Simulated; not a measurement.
# TbZn2, a composed functional: a self-consistent calculation at fixed positions

Program: an electronic-structure code (development build), plane waves with its own PAW datasets. The cell is a known structure type with other elements put in, at an estimated volume. It was generated, and needn't be a real material.

## Input

Lengths are in Å, energies in eV and positions fractional. Keys for the starting density, mixing and convergence are left out.

```yaml
crystal:
  lattice:
    - [0.0, 2.966118, 2.966118]
    - [2.966118, 0.0, 2.966118]
    - [2.966118, 2.966118, 0.0]
  atoms:
    - { symbol: Tb, position: [0.0, 0.0, 0.0] }
    - { symbol: Zn, position: [0.25, 0.25, 0.25] }
    - { symbol: Zn, position: [0.75, 0.75, 0.75] }
kpoints:
  mp_grid: { grid: [5, 5, 5], shift: [0.0, 0.0, 0.0] }
magnetization:
  spin_polarized: false
scf:
  occupations: { method: cold, width: 0.0684 }
  lower_state_search: "off"
hamiltonian:
  pseudopotentials: { kind: paw }
  xc: { exchange: { pbe: 0.71, rpw86: 0.29 }, correlation: vwn5 }
basis:
  ecutwfc: 420
```

## Result

- Free energy: -16752.5006 eV per cell, -5584.1669 eV per atom (its zero depends on the PAW datasets)
- Energy extrapolated to zero smearing: -16752.4875 eV per cell
- Valence electrons: 43
- k-points at the start of the run: 10
- Spin: not polarised

Electrons near each atom are the smooth valence density's integral over a sphere (radii in Å: Tb 1.40, Zn 1.40). The spheres may overlap, only waves up to 11 Å⁻¹ are summed, and the values aren't ionic charges.

| Atom | Electrons |
|---|---|
| Tb 1 | 17.59 |
| Zn 2 | 11.66 |
| Zn 3 | 11.66 |

Long-wave Fourier components of the smooth valence density, as the integral over the cell of the density times exp(-iG·r), in electrons:

| h k l | d, Å | Re | Im |
|---|---|---|---|
| 0 1 0 | 3.425 | 12.8 | 0.00 |
| 1 0 0 | 3.425 | 12.8 | 0.00 |
| 1 1 1 | 3.425 | 12.8 | 0.00 |
| 0 0 1 | 3.425 | 12.8 | 0.00 |
| 0 1 1 | 2.966 | -5.20 | 0.00 |
| 1 0 1 | 2.966 | -5.20 | 0.00 |
| 1 1 0 | 2.966 | -5.20 | 0.00 |
| 1 2 1 | 2.097 | 21.4 | 0.00 |
| 2 1 1 | 2.097 | 21.4 | 0.00 |
| 1 1 2 | 2.097 | 21.4 | 0.00 |
| 1 -1 0 | 2.097 | 21.4 | 0.00 |
| 0 1 -1 | 2.097 | 21.4 | 0.00 |
| 1 0 -1 | 2.097 | 21.4 | 0.00 |
| 0 2 1 | 1.789 | 6.49 | 0.00 |

A later search on this cell and these settings reached a state 104 meV per atom lower, so the state above isn't the ground state. Spin polarisation was switched off, and a magnetic state may lie much lower.
